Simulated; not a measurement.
# Cu2N2, RPBE +U: a self-consistent calculation at fixed positions

Program: an electronic-structure code (development build), plane waves with its own PAW datasets. The cell is a known structure type with other elements put in, at an estimated volume. It was generated, and needn't be a real material.

## Input

Lengths are in Å, energies in eV and positions fractional. Keys for the starting density, mixing and convergence are left out.

```yaml
crystal:
  lattice:
    - [0.0, 4.21700642, 4.21700642]
    - [2.10850321, 0.0, 2.10850321]
    - [2.10850321, 2.10850321, 0.0]
  atoms:
    - { symbol: Cu, position: [0.25, 0.5, 0.5], spin: 1, spin_axis: [0.13485, 0.95341, 0.26987] }
    - { symbol: Cu, position: [0.75, 0.5, 0.5], spin: 1, spin_axis: [0.47947, -0.78806, -0.38609] }
    - { symbol: "N", position: [0.0, 0.0, 0.0] }
    - { symbol: "N", position: [0.5, 0.0, 0.0] }
kpoints:
  mp_grid: { grid: [4, 7, 7], shift: [0.5, 0.5, 0.5] }
magnetization:
  noncollinear: true
  spin_orbit: false
scf:
  occupations: { method: fermi_dirac, width: 0.013 }
hamiltonian:
  pseudopotentials: { kind: paw }
  xc: rpbe
  hubbard:
    projectors: all-electron-ortho-atomic
    sites: [{ species: Cu, l: d, u_eff: 1.58 }]
basis:
  ecutwfc: 420
```

## Result

- Free energy: -14026.6211 eV per cell, -3506.6553 eV per atom (its zero depends on the PAW datasets)
- Energy extrapolated to zero smearing: -14026.6203 eV per cell
- Valence electrons: 48
- k-points at the start of the run: 98
- Spin: spinor wavefunctions, with every site's spin moment under 0.01 μB

Electrons near each atom are the smooth valence density's integral over a sphere (radii in Å: Cu 1.40, N 1.02). The spheres may overlap, only waves up to 11 Å⁻¹ are summed, and the values aren't ionic charges.

| Atom | Electrons |
|---|---|
| Cu 1 | 18.88 |
| Cu 2 | 18.88 |
| N 3 | 4.71 |
| N 4 | 4.71 |

Eigenvalues of the Hubbard occupation matrices (spin and orbital together):

- Cu 1 3d: 0.85 0.85 0.85 0.85 0.99 0.99 0.99 0.99 0.99 0.99
- Cu 2 3d: 0.85 0.85 0.85 0.85 0.99 0.99 0.99 0.99 0.99 0.99

Long-wave Fourier components of the smooth valence density, as its integral over the cell times exp(-iG·r), in electrons:

| h k l | d, Å | Re | Im |
|---|---|---|---|
| 0 0 1 | 2.435 | -20.6 | 0.00 |
| 0 1 0 | 2.435 | -20.6 | 0.00 |
| 2 0 0 | 2.435 | -20.6 | 0.00 |
| 2 1 1 | 2.435 | -20.6 | 0.00 |
| 0 1 1 | 2.108 | 28.0 | 0.00 |
| 2 0 1 | 2.108 | 28.0 | 0.00 |
| 2 1 0 | 2.108 | 28.0 | 0.00 |
| 2 2 1 | 1.491 | 19.1 | 0.00 |
| 4 1 1 | 1.491 | 19.1 | 0.00 |
| 0 1 -1 | 1.491 | 19.0 | 0.00 |
| 2 0 -1 | 1.491 | 19.0 | 0.00 |
| 2 1 2 | 1.491 | 19.1 | 0.00 |
| 2 -1 0 | 1.491 | 19.0 | 0.00 |
| 0 1 2 | 1.272 | -12.6 | 0.00 |

This state isn't known to be the ground state.
